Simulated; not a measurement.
# Cu4Nd4Mg2, PBE: a self-consistent calculation at fixed positions

Program: an electronic-structure code (development build), plane waves with its own PAW datasets. The cell is strained, with displaced atoms. It was generated, and needn't be a real material.

## Input

Lengths are in Å, energies in eV and positions fractional. Keys for the starting density, mixing and convergence are left out.

```yaml
crystal:
  lattice:
    - [8.020997, -0.010841, -0.016596]
    - [-0.010841, 7.990364, -0.010292]
    - [-0.008189, -0.005079, 3.909574]
  atoms:
    - { symbol: Cu, position: [0.372058, 0.897395, 0.036611], spin: 1.0 }
    - { symbol: Cu, position: [0.141415, 0.362695, 0.006126], spin: 1.0 }
    - { symbol: Cu, position: [0.563139, 0.098376, 0.959143], spin: 1.0 }
    - { symbol: Cu, position: [0.850592, 0.594894, 0.985388], spin: 1.0 }
    - { symbol: Nd, position: [0.112449, 0.703594, 0.500284], spin: 3.0 }
    - { symbol: Nd, position: [0.33914, 0.176263, 0.493254], spin: 3.0 }
    - { symbol: Nd, position: [0.812883, 0.340297, 0.547997], spin: 3.0 }
    - { symbol: Nd, position: [0.689789, 0.802759, 0.541026], spin: 3.0 }
    - { symbol: Mg, position: [0.986376, 0.984745, 0.013693] }
    - { symbol: Mg, position: [0.508256, 0.490727, 0.010523] }
kpoints:
  mp_grid: { grid: [3, 3, 5], shift: [0.5, 0.0, 0.0] }
magnetization:
  spin_polarized: true
scf:
  occupations: { method: fermi_dirac }
hamiltonian:
  pseudopotentials: { kind: paw }
  xc: pbe
basis:
  ecutwfc: 420
```

## Result

- Free energy: -59672.3973 eV per cell, -5967.2397 eV per atom (its zero depends on the PAW datasets)
- Energy extrapolated to zero smearing: -59672.0590 eV per cell
- Valence electrons: 152
- k-points at the start of the run: 23
- Spin: collinear
- Total spin moment of the cell: about 15.1 μB

Electrons near each atom are the smooth valence density's integral over a sphere (radii in Å: Cu 1.40, Nd 1.40, Mg 1.40). The spheres may overlap, only waves up to 11 Å⁻¹ are summed, and the values aren't ionic charges. The spin moments are the program's own, from other spheres that don't overlap.

| Atom | Electrons | Spin moment, μB |
|---|---|---|
| Cu 1 | 18.48 | -0.01 |
| Cu 2 | 18.30 | 0.01 |
| Cu 3 | 18.61 | -0.01 |
| Cu 4 | 18.62 | 0.03 |
| Nd 5 | 11.55 | 3.42 |
| Nd 6 | 11.62 | 3.26 |
| Nd 7 | 11.58 | 3.33 |
| Nd 8 | 11.58 | 3.33 |
| Mg 9 | 8.89 | 0.05 |
| Mg 10 | 8.87 | 0.02 |

Long-wave Fourier components of the smooth valence density, as its integral over the cell times exp(-iG·r), in electrons:

| h k l | d, Å | Re | Im |
|---|---|---|---|
| 1 0 0 | 8.021 | -4.19 | 0.16 |
| 0 1 0 | 7.990 | 1.81 | -0.83 |
| 1 -1 0 | 5.668 | -20.2 | -18.1 |
| 1 1 0 | 5.653 | -39.1 | -4.69 |
| 2 0 0 | 4.011 | 3.30 | 4.25 |
| 0 2 0 | 3.995 | 5.83 | 5.20 |
| 0 0 1 | 3.909 | 45.4 | 4.54 |
| 2 -1 0 | 3.588 | 25.8 | 6.86 |
| 2 1 0 | 3.580 | 1.50 | 0.70 |
| 1 -2 0 | 3.580 | -28.1 | -0.10 |
| 1 2 0 | 3.572 | 13.2 | 11.8 |
| 1 0 -1 | 3.520 | 2.58 | -5.37 |
| 0 1 -1 | 3.515 | -1.26 | -2.48 |
| 1 0 1 | 3.509 | -17.3 | -6.40 |

This state isn't known to be the ground state. An open f shell has many self-consistent states, and a run often ends in a higher one.
